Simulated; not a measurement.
# S2SiTi2, PBE +U: a self-consistent calculation at fixed positions

Program: an electronic-structure code (development build), plane waves with its own PAW datasets. The cell is a known structure type with other elements put in, at an estimated volume. It was generated, and needn't be a real material.

## Input

Lengths are in Å, energies in eV and positions fractional. Keys for the starting density, mixing and convergence are left out.

```yaml
crystal:
  lattice:
    - [0.0, 3.6694095, 0.0]
    - [3.6694095, 0.0, 0.0]
    - [1.83470475, 1.83470475, -6.35403249]
  atoms:
    - { symbol: S, position: [0.3474, 0.3474, 0.3052] }
    - { symbol: S, position: [0.6526, 0.6526, 0.6948] }
    - { symbol: Si, position: [0.0, 0.0, 0.0] }
    - { symbol: Ti, position: [0.75, 0.25, 0.5] }
    - { symbol: Ti, position: [0.25, 0.75, 0.5] }
kpoints:
  mp_grid: { grid: [5, 5, 3], shift: [0.0, 0.0, 0.5] }
magnetization:
  spin_polarized: false
scf:
  occupations: { method: fermi_dirac }
hamiltonian:
  pseudopotentials: { kind: paw }
  xc: pbe
  hubbard:
    projectors: all-electron-ortho-atomic
    sites: [{ species: Ti, l: d, u_eff: 3.92 }]
basis:
  ecutwfc: 420
```

## Result

- Free energy: -7430.7485 eV per cell, -1486.1497 eV per atom (its zero depends on the PAW datasets)
- Energy extrapolated to zero smearing: -7430.6901 eV per cell
- Valence electrons: 40
- k-points at the start of the run: 24
- Spin: not polarised

Electrons near each atom are the smooth valence density's integral over a sphere (radii in Å: S 1.32, Si 1.40, Ti 1.40). The spheres may overlap, only waves up to 11 Å⁻¹ are summed, and the values aren't ionic charges.

| Atom | Electrons |
|---|---|
| S 1 | 5.93 |
| S 2 | 5.93 |
| Si 3 | 2.63 |
| Ti 4 | 11.98 |
| Ti 5 | 11.98 |

Eigenvalues of the Hubbard occupation matrices (for one spin):

- Ti 4 3d: 0.20 0.26 0.31 0.31 0.51
- Ti 5 3d: 0.20 0.26 0.31 0.31 0.51

Long-wave Fourier components of the smooth valence density, as its integral over the cell times exp(-iG·r), in electrons:

| h k l | d, Å | Re | Im |
|---|---|---|---|
| 0 0 1 | 6.354 | -21.5 | 0.00 |
| 0 1 0 | 3.525 | -2.37 | 0.00 |
| 0 1 1 | 3.525 | -2.37 | 0.00 |
| 1 0 0 | 3.525 | -2.37 | 0.00 |
| 1 0 1 | 3.525 | -2.37 | 0.00 |
| 0 0 2 | 3.177 | 12.4 | 0.00 |
| 0 1 2 | 2.773 | 5.21 | 0.00 |
| 0 1 -1 | 2.773 | 5.21 | 0.00 |
| 1 0 2 | 2.773 | 5.21 | 0.00 |
| 1 0 -1 | 2.773 | 5.21 | 0.00 |
| 1 1 1 | 2.595 | -8.27 | 0.00 |
| 1 -1 0 | 2.595 | -8.27 | 0.00 |
| 1 1 0 | 2.402 | 11.1 | 0.00 |
| 1 1 2 | 2.402 | 11.1 | 0.00 |

This state isn't known to be the ground state.
